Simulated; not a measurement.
# CsAlHg2O8, BLYP: a self-consistent calculation at fixed positions

Program: an electronic-structure code (development build), plane waves with its own PAW datasets. The cell is a known structure type with other elements put in, then strained and with its atoms displaced. It was generated, and needn't be a real material.

## Input

Lengths are in Å, energies in eV and positions fractional. Keys for the starting density, mixing and convergence are left out.

```yaml
crystal:
  lattice:
    - [5.79712, 0.00177, 0.000105]
    - [-2.897027, 5.022078, 0.002278]
    - [0.000152, 0.003896, 8.405961]
  atoms:
    - { symbol: Cs, position: [0.000241, 0.997852, 0.996051] }
    - { symbol: Al, position: [0.030922, 0.011465, 0.501944] }
    - { symbol: Hg, position: [0.329394, 0.675252, 0.694085] }
    - { symbol: Hg, position: [0.676493, 0.323636, 0.290319] }
    - { symbol: O, position: [0.344492, 0.680171, 0.915742] }
    - { symbol: O, position: [0.65579, 0.340882, 0.080012] }
    - { symbol: O, position: [0.14464, 0.328369, 0.645841] }
    - { symbol: O, position: [0.670663, 0.84409, 0.644979] }
    - { symbol: O, position: [0.152412, 0.83141, 0.640922] }
    - { symbol: O, position: [0.315343, 0.140924, 0.356408] }
    - { symbol: O, position: [0.840891, 0.680628, 0.363233] }
    - { symbol: O, position: [0.847567, 0.148312, 0.357683] }
kpoints:
  mp_grid: { grid: [4, 4, 2], shift: [0.5, 0.5, 0.5] }
magnetization:
  spin_polarized: false
scf:
  occupations: { method: fermi_dirac }
  lower_state_search: "off"
hamiltonian:
  pseudopotentials: { kind: paw }
  xc: blyp
basis:
  ecutwfc: 420
```

## Result

- Free energy: -38442.5396 eV per cell, -3203.5450 eV per atom (its zero depends on the PAW datasets)
- Energy extrapolated to zero smearing: -38442.3789 eV per cell
- Valence electrons: 100
- k-points at the start of the run: 16
- Spin: not polarised

Electrons near each atom are the smooth valence density's integral over a sphere (radii in Å: Cs 1.40, Al 1.40, Hg 1.40, O 0.95). The spheres may overlap, only waves up to 11 Å⁻¹ are summed, and the values aren't ionic charges.

| Atom | Electrons |
|---|---|
| Cs 1 | 6.67 |
| Al 2 | 2.78 |
| Hg 3 | 20.29 |
| Hg 4 | 19.77 |
| O 5 | 5.50 |
| O 6 | 5.59 |
| O 7 | 5.70 |
| O 8 | 5.68 |
| O 9 | 5.81 |
| O 10 | 5.65 |
| O 11 | 5.57 |
| O 12 | 5.64 |

Long-wave Fourier components of the smooth valence density, as its integral over the cell times exp(-iG·r), in electrons:

| h k l | d, Å | Re | Im |
|---|---|---|---|
| 0 0 1 | 8.406 | -17.4 | -0.03 |
| 0 1 0 | 5.023 | -5.09 | 1.07 |
| 1 0 0 | 5.022 | -6.09 | 0.06 |
| 1 -1 0 | 5.020 | -10.6 | 0.41 |
| 0 1 1 | 4.314 | -37.6 | -2.11 |
| 1 0 1 | 4.312 | 34.3 | 1.17 |
| 1 -1 -1 | 4.311 | 36.7 | -1.31 |
| 1 0 -1 | 4.311 | -37.7 | 1.41 |
| 0 1 -1 | 4.310 | 35.9 | -1.01 |
| 1 -1 1 | 4.309 | -33.8 | -1.93 |
| 0 0 2 | 4.203 | -20.1 | -1.80 |
| 0 1 2 | 3.225 | 22.3 | 4.22 |
| 1 0 2 | 3.224 | -3.33 | 0.18 |
| 1 -1 -2 | 3.223 | 0.62 | -2.02 |

This state isn't known to be the ground state.
